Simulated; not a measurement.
# SrTiO2, a composed functional: a self-consistent calculation at fixed positions

Program: an electronic-structure code (development build), plane waves with its own PAW datasets. The cell is a known structure type with other elements put in, at an estimated volume. It was generated, and needn't be a real material.

## Input

Lengths are in Å, energies in eV and positions fractional. Keys for the starting density, mixing and convergence are left out.

```yaml
crystal:
  lattice:
    - [4.118815, 0.0, 0.0]
    - [0.0, 4.118815, 0.0]
    - [0.0, 0.0, 3.586031]
  atoms:
    - { symbol: Sr, position: [0.5, 0.5, 0.5] }
    - { symbol: Ti, position: [0.0, 0.0, 0.0], spin: 1.0 }
    - { symbol: O, position: [0.5, 0.0, 0.0] }
    - { symbol: O, position: [0.0, 0.5, 0.0] }
kpoints:
  mp_grid: { grid: [5, 5, 5], shift: [0, 0, 0] }
magnetization:
  spin_polarized: true
scf:
  occupations: { method: fermi_dirac }
hamiltonian:
  pseudopotentials: { kind: paw }
  xc:
    exchange: hjs_pbesol
    correlation: pbesol
    exx: { coeff: 0.239, omega: 0.238 }
basis:
  ecutwfc: 420
```

## Result

- Free energy: -7119.7613 eV per cell, -1779.9403 eV per atom (its zero depends on the PAW datasets)
- Energy extrapolated to zero smearing: -7119.7480 eV per cell
- Valence electrons: 34
- k-points at the start of the run: 18
- Spin: collinear, with every site's spin moment under 0.01 μB

Electrons near each atom are the smooth valence density's integral over a sphere (radii in Å: Sr 1.40, Ti 1.40, O 0.95). The spheres may overlap, only waves up to 11 Å⁻¹ are summed, and the values aren't ionic charges.

| Atom | Electrons |
|---|---|
| Sr 1 | 8.07 |
| Ti 2 | 11.04 |
| O 3 | 5.68 |
| O 4 | 5.68 |

Long-wave Fourier components of the smooth valence density, as its integral over the cell times exp(-iG·r), in electrons:

| h k l | d, Å | Re | Im |
|---|---|---|---|
| 0 1 0 | 4.119 | 2.58 | 0.00 |
| 1 0 0 | 4.119 | 2.58 | 0.00 |
| 0 0 1 | 3.586 | 12.3 | 0.00 |
| 1 1 0 | 2.912 | 2.68 | 0.00 |
| 1 -1 0 | 2.912 | 2.68 | 0.00 |
| 0 1 1 | 2.705 | 10.5 | 0.00 |
| 0 1 -1 | 2.705 | 10.5 | 0.00 |
| 1 0 1 | 2.705 | 10.5 | 0.00 |
| 1 0 -1 | 2.705 | 10.5 | 0.00 |
| 1 1 1 | 2.261 | -4.62 | 0.00 |
| 1 1 -1 | 2.261 | -4.62 | 0.00 |
| 1 -1 1 | 2.261 | -4.62 | 0.00 |
| 1 -1 -1 | 2.261 | -4.62 | 0.00 |
| 0 2 0 | 2.059 | 13.8 | 0.00 |

This state isn't known to be the ground state.
